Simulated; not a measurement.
# Sr2Sn4Ag4, PBE: a self-consistent calculation at fixed positions

Program: an electronic-structure code (development build), plane waves with its own PAW datasets. The cell is strained, with displaced atoms. It was generated, and needn't be a real material.

## Input

Lengths are in Å, energies in eV and positions fractional. Keys for the starting density, mixing and convergence are left out.

```yaml
crystal:
  lattice:
    - [-2.357883, 2.270111, 5.977649]
    - [4.702432, 2.5e-05, -0.005319]
    - [5.0e-05, 9.37209, -0.116091]
  atoms:
    - { symbol: Sr, position: [0.030323, 0.967291, 0.002047] }
    - { symbol: Sr, position: [0.065506, 0.065358, 0.482274] }
    - { symbol: Sn, position: [0.751896, 0.376853, 0.322117] }
    - { symbol: Sn, position: [0.776388, 0.374624, 0.819892] }
    - { symbol: Sn, position: [0.250779, 0.626804, 0.199005] }
    - { symbol: Sn, position: [0.217995, 0.658805, 0.7041] }
    - { symbol: Ag, position: [0.458649, 0.21597, 0.638707] }
    - { symbol: Ag, position: [0.5023, 0.278547, 0.101482] }
    - { symbol: Ag, position: [0.514736, 0.753989, 0.854531] }
    - { symbol: Ag, position: [0.489321, 0.768971, 0.378139] }
kpoints:
  mp_grid: { grid: [3, 4, 2], shift: [0.5, 0.5, 0.0] }
magnetization:
  spin_polarized: false
scf:
  occupations: { method: fermi_dirac }
  lower_state_search: "off"
hamiltonian:
  pseudopotentials: { kind: paw }
  xc: pbe
basis:
  ecutwfc: 420
```

## Result

- Free energy: -61550.0987 eV per cell, -6155.0099 eV per atom (its zero depends on the PAW datasets)
- Energy extrapolated to zero smearing: -61550.0302 eV per cell
- Valence electrons: 152
- k-points at the start of the run: 12
- Spin: not polarised

Electrons near each atom are the smooth valence density's integral over a sphere (radii in Å: Sr 1.40, Sn 1.40, Ag 1.40). The spheres may overlap, only waves up to 11 Å⁻¹ are summed, and the values aren't ionic charges.

| Atom | Electrons |
|---|---|
| Sr 1 | 8.00 |
| Sr 2 | 8.00 |
| Sn 3 | 12.23 |
| Sn 4 | 12.35 |
| Sn 5 | 12.33 |
| Sn 6 | 12.45 |
| Ag 7 | 18.09 |
| Ag 8 | 18.10 |
| Ag 9 | 18.04 |
| Ag 10 | 18.10 |

Long-wave Fourier components of the smooth valence density, as its integral over the cell times exp(-iG·r), in electrons:

| h k l | d, Å | Re | Im |
|---|---|---|---|
| 0 0 1 | 8.802 | 1.18 | 3.95 |
| 1 0 1 | 6.013 | 0.49 | 4.78 |
| 1 0 0 | 6.003 | -48.0 | -8.28 |
| 0 0 2 | 4.401 | -19.2 | 6.02 |
| 1 -1 0 | 4.382 | -19.5 | -4.93 |
| 0 1 0 | 4.375 | -13.0 | 0.80 |
| 1 0 2 | 4.329 | -21.0 | 1.21 |
| 1 0 -1 | 4.317 | -1.53 | 6.09 |
| 1 -1 1 | 4.134 | 6.90 | -6.58 |
| 0 1 1 | 4.131 | -5.96 | 3.57 |
| 1 -1 -1 | 3.741 | 0.67 | -2.04 |
| 0 1 -1 | 3.735 | -4.69 | -4.23 |
| 1 -1 2 | 3.319 | -7.83 | -12.6 |
| 0 1 2 | 3.319 | -9.04 | -10.1 |

This state isn't known to be the ground state.
